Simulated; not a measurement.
# O6Pb2TeMg, PBE: a self-consistent calculation at fixed positions

Program: an electronic-structure code (development build), plane waves with its own PAW datasets. The cell is strained, with displaced atoms. It was generated, and needn't be a real material.

## Input

Lengths are in Å, energies in eV and positions fractional. Keys for the starting density, mixing and convergence are left out.

```yaml
crystal:
  lattice:
    - [-0.006112, 3.939527, 3.9247]
    - [3.941272, -0.005296, 3.923884]
    - [3.938607, 3.936046, -0.002631]
  atoms:
    - { symbol: O, position: [0.736678, 0.258755, 0.252573] }
    - { symbol: O, position: [0.262586, 0.744636, 0.26724] }
    - { symbol: O, position: [0.254648, 0.740307, 0.733961] }
    - { symbol: O, position: [0.723179, 0.266829, 0.738906] }
    - { symbol: O, position: [0.242754, 0.236559, 0.779817] }
    - { symbol: O, position: [0.733136, 0.735233, 0.282255] }
    - { symbol: Pb, position: [0.251865, 0.244404, 0.238695] }
    - { symbol: Pb, position: [0.752059, 0.763603, 0.749605] }
    - { symbol: Te, position: [0.491366, 0.507292, 0.485811] }
    - { symbol: Mg, position: [0.014478, 0.015479, 0.984746] }
kpoints:
  mp_grid: { grid: [4, 4, 4], shift: [0.5, 0.5, 0.5] }
magnetization:
  spin_polarized: false
scf:
  occupations: { method: fermi_dirac }
  lower_state_search: "off"
hamiltonian:
  pseudopotentials: { kind: paw }
  xc: pbe
basis:
  ecutwfc: 420
```

## Result

- Free energy: -36119.1551 eV per cell, -3611.9155 eV per atom (its zero depends on the PAW datasets)
- Energy extrapolated to zero smearing: -36119.1551 eV per cell
- Valence electrons: 90
- k-points at the start of the run: 32
- Spin: not polarised

Electrons near each atom are the smooth valence density's integral over a sphere (radii in Å: O 0.95, Pb 1.40, Te 1.40, Mg 1.40). The spheres may overlap, only waves up to 11 Å⁻¹ are summed, and the values aren't ionic charges.

| Atom | Electrons |
|---|---|
| O 1 | 5.77 |
| O 2 | 5.88 |
| O 3 | 5.77 |
| O 4 | 5.75 |
| O 5 | 5.76 |
| O 6 | 5.79 |
| Pb 7 | 11.81 |
| Pb 8 | 11.80 |
| Te 9 | 15.86 |
| Mg 10 | 10.08 |

Long-wave Fourier components of the smooth valence density, as its integral over the cell times exp(-iG·r), in electrons:

| h k l | d, Å | Re | Im |
|---|---|---|---|
| 1 0 0 | 4.549 | -5.97 | -1.49 |
| 0 1 0 | 4.548 | -3.93 | -0.30 |
| 0 0 1 | 4.544 | -4.66 | -0.16 |
| 1 1 1 | 4.540 | -8.06 | -1.88 |
| 0 1 1 | 3.943 | 10.6 | -1.86 |
| 1 0 1 | 3.940 | 10.6 | 0.41 |
| 1 1 0 | 3.926 | 10.5 | -2.01 |
| 1 -1 0 | 2.790 | 20.8 | 0.09 |
| 1 1 2 | 2.784 | 20.5 | -0.57 |
| 1 0 -1 | 2.783 | 20.8 | -3.90 |
| 0 1 -1 | 2.782 | 20.7 | -5.97 |
| 1 2 1 | 2.781 | 20.3 | -2.79 |
| 2 1 1 | 2.780 | 20.5 | 0.02 |
| 1 -1 -1 | 2.378 | 0.26 | -0.86 |

This state isn't known to be the ground state.
